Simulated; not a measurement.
# Sc3OsC4, PBE: a self-consistent calculation at fixed positions

Program: an electronic-structure code (development build), plane waves with its own PAW datasets. The cell is strained, with displaced atoms. It was generated, and needn't be a real material.

## Input

Lengths are in Å, energies in eV and positions fractional. Keys for the starting density, mixing and convergence are left out.

```yaml
crystal:
  lattice:
    - [-0.003979, 4.52331, 0.002301]
    - [3.365556, -0.002955, -0.001887]
    - [1.684294, 2.257004, -6.252223]
  atoms:
    - { symbol: Sc, position: [0.516355, 0.987366, 0.99071] }
    - { symbol: Sc, position: [0.180248, 0.22523, 0.614009] }
    - { symbol: Sc, position: [0.797589, 0.80141, 0.396686] }
    - { symbol: Os, position: [0.99094, 0.525165, 0.983899] }
    - { symbol: C, position: [0.527195, 0.376056, 0.27402] }
    - { symbol: C, position: [0.209956, 0.358711, 0.270425] }
    - { symbol: C, position: [0.47454, 0.621455, 0.743066] }
    - { symbol: C, position: [0.771343, 0.637874, 0.748637] }
kpoints:
  mp_grid: { grid: [4, 6, 3], shift: [0.0, 0.5, 0.5] }
magnetization:
  spin_polarized: false
scf:
  occupations: { method: fermi_dirac }
  lower_state_search: "off"
hamiltonian:
  pseudopotentials: { kind: paw }
  xc: pbe
basis:
  ecutwfc: 420
```

## Result

- Free energy: -18798.5252 eV per cell, -2349.8156 eV per atom (its zero depends on the PAW datasets)
- Energy extrapolated to zero smearing: -18798.4750 eV per cell
- Valence electrons: 65
- k-points at the start of the run: 36
- Spin: not polarised

Electrons near each atom are the smooth valence density's integral over a sphere (radii in Å: Sc 1.40, Os 1.40, C 1.06). The spheres may overlap, only waves up to 11 Å⁻¹ are summed, and the values aren't ionic charges.

| Atom | Electrons |
|---|---|
| Sc 1 | 9.97 |
| Sc 2 | 9.92 |
| Sc 3 | 9.86 |
| Os 4 | 15.00 |
| C 5 | 4.08 |
| C 6 | 4.04 |
| C 7 | 4.28 |
| C 8 | 4.36 |

Long-wave Fourier components of the smooth valence density, as its integral over the cell times exp(-iG·r), in electrons:

| h k l | d, Å | Re | Im |
|---|---|---|---|
| 0 0 1 | 6.252 | 7.45 | 2.51 |
| 1 0 0 | 4.255 | 4.87 | 2.02 |
| 1 0 1 | 4.252 | 4.26 | 2.35 |
| 0 1 1 | 3.251 | -4.09 | 1.13 |
| 0 1 0 | 3.249 | -6.64 | 1.78 |
| 0 0 2 | 3.126 | 8.95 | 3.65 |
| 1 0 -1 | 3.067 | -4.02 | 0.03 |
| 1 0 2 | 3.064 | -4.20 | 1.83 |
| 1 -1 0 | 2.702 | 3.06 | 1.18 |
| 1 1 1 | 2.698 | 2.06 | -0.87 |
| 0 1 2 | 2.620 | -5.79 | 1.60 |
| 0 1 -1 | 2.617 | -4.31 | 3.06 |
| 1 -1 -1 | 2.482 | -19.8 | -1.18 |
| 1 -1 1 | 2.479 | -21.6 | -2.44 |

This state isn't known to be the ground state.
